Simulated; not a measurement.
# C2Al2Nd, PBE +U with spin-orbit coupling: a self-consistent calculation at fixed positions

Program: an electronic-structure code (development build), plane waves with its own PAW datasets. The cell is a known structure type with other elements put in, then strained and with its atoms displaced. It was generated, and needn't be a real material.

## Input

Lengths are in Å, energies in eV and positions fractional. Keys for the starting density, mixing and convergence are left out.

```yaml
crystal:
  lattice:
    - [1.910743, 3.362185, 0.035705]
    - [-2.08129, 3.460651, 0.014745]
    - [0.033544, 0.046614, 6.492246]
  atoms:
    - { symbol: C, position: [0.414802, 0.287643, 0.267993] }
    - { symbol: C, position: [0.655942, 0.656909, 0.708157] }
    - { symbol: Al, position: [0.35151, 0.336455, 0.626572] }
    - { symbol: Al, position: [0.622462, 0.677593, 0.364174] }
    - { symbol: Nd, position: [0.95468, 0.028422, 0.011569], spin: 3, spin_axis: [0.00517, 0.00718, 0.99996] }
kpoints:
  mp_grid: { grid: [5, 5, 3], shift: [0.5, 0.0, 0.0] }
magnetization:
  noncollinear: true
  spin_orbit: true
scf:
  occupations: { method: fermi_dirac, width: 0.0132 }
hamiltonian:
  pseudopotentials: { kind: paw_fr }
  xc: pbe
  hubbard:
    projectors: all-electron-ortho-atomic
    sites: [{ species: Nd, l: f, u_eff: 5.6 }]
basis:
  ecutwfc: 420
```

## Result

- Free energy: -8913.0833 eV per cell, -1782.6167 eV per atom (its zero depends on the PAW datasets)
- Energy extrapolated to zero smearing: -8913.0829 eV per cell
- Valence electrons: 28
- k-points at the start of the run: 75
- Spin: spinor wavefunctions
- Total spin moment of the cell: about (0.6, 1.9, 2.8) μB

Electrons near each atom are the smooth valence density's integral over a sphere (radii in Å: C 1.06, Al 1.40, Nd 1.40). The spheres may overlap, only waves up to 11 Å⁻¹ are summed, and the values aren't ionic charges. The spin moments are the program's own, under a smooth weight round each atom that overlaps its neighbours', so an atom can show some of a neighbour's spin and they needn't add up to the total.

| Atom | Electrons | Spin moment (x, y, z), μB |
|---|---|---|
| C 1 | 3.55 | 0.01, 0.02, 0.02 |
| C 2 | 3.49 | 0.00, 0.01, 0.01 |
| Al 3 | 2.04 | 0.00, 0.01, 0.02 |
| Al 4 | 2.14 | 0.01, 0.02, 0.03 |
| Nd 5 | 11.45 | 0.48, 1.53, 2.29 |

Eigenvalues of the Hubbard occupation matrices (spin and orbital together):

- Nd 5 4f: 0.00 0.00 0.00 0.01 0.01 0.01 0.01 0.01 0.01 0.02 0.03 0.99 0.99 0.99

Long-wave Fourier components of the smooth valence density, as its integral over the cell times exp(-iG·r), in electrons:

| h k l | d, Å | Re | Im |
|---|---|---|---|
| 0 0 1 | 6.491 | 7.30 | -1.04 |
| 0 1 0 | 3.519 | 4.62 | -1.75 |
| 1 1 0 | 3.408 | 5.11 | 0.86 |
| 1 0 0 | 3.370 | 2.31 | 2.92 |
| 0 0 2 | 3.246 | 2.12 | -1.79 |
| 0 1 -1 | 3.096 | 11.3 | -0.21 |
| 0 1 1 | 3.091 | 3.53 | -2.71 |
| 1 1 1 | 3.036 | 11.0 | 0.32 |
| 1 0 1 | 3.011 | 4.77 | 1.89 |
| 1 1 -1 | 2.999 | 3.08 | 1.66 |
| 1 0 -1 | 2.971 | 9.56 | 1.10 |
| 0 1 -2 | 2.388 | 4.78 | -0.14 |
| 0 1 2 | 2.384 | 6.51 | -0.64 |
| 1 1 2 | 2.368 | 4.49 | -0.20 |

This state isn't known to be the ground state. An open f shell has many self-consistent states, and a run often ends in a higher one.
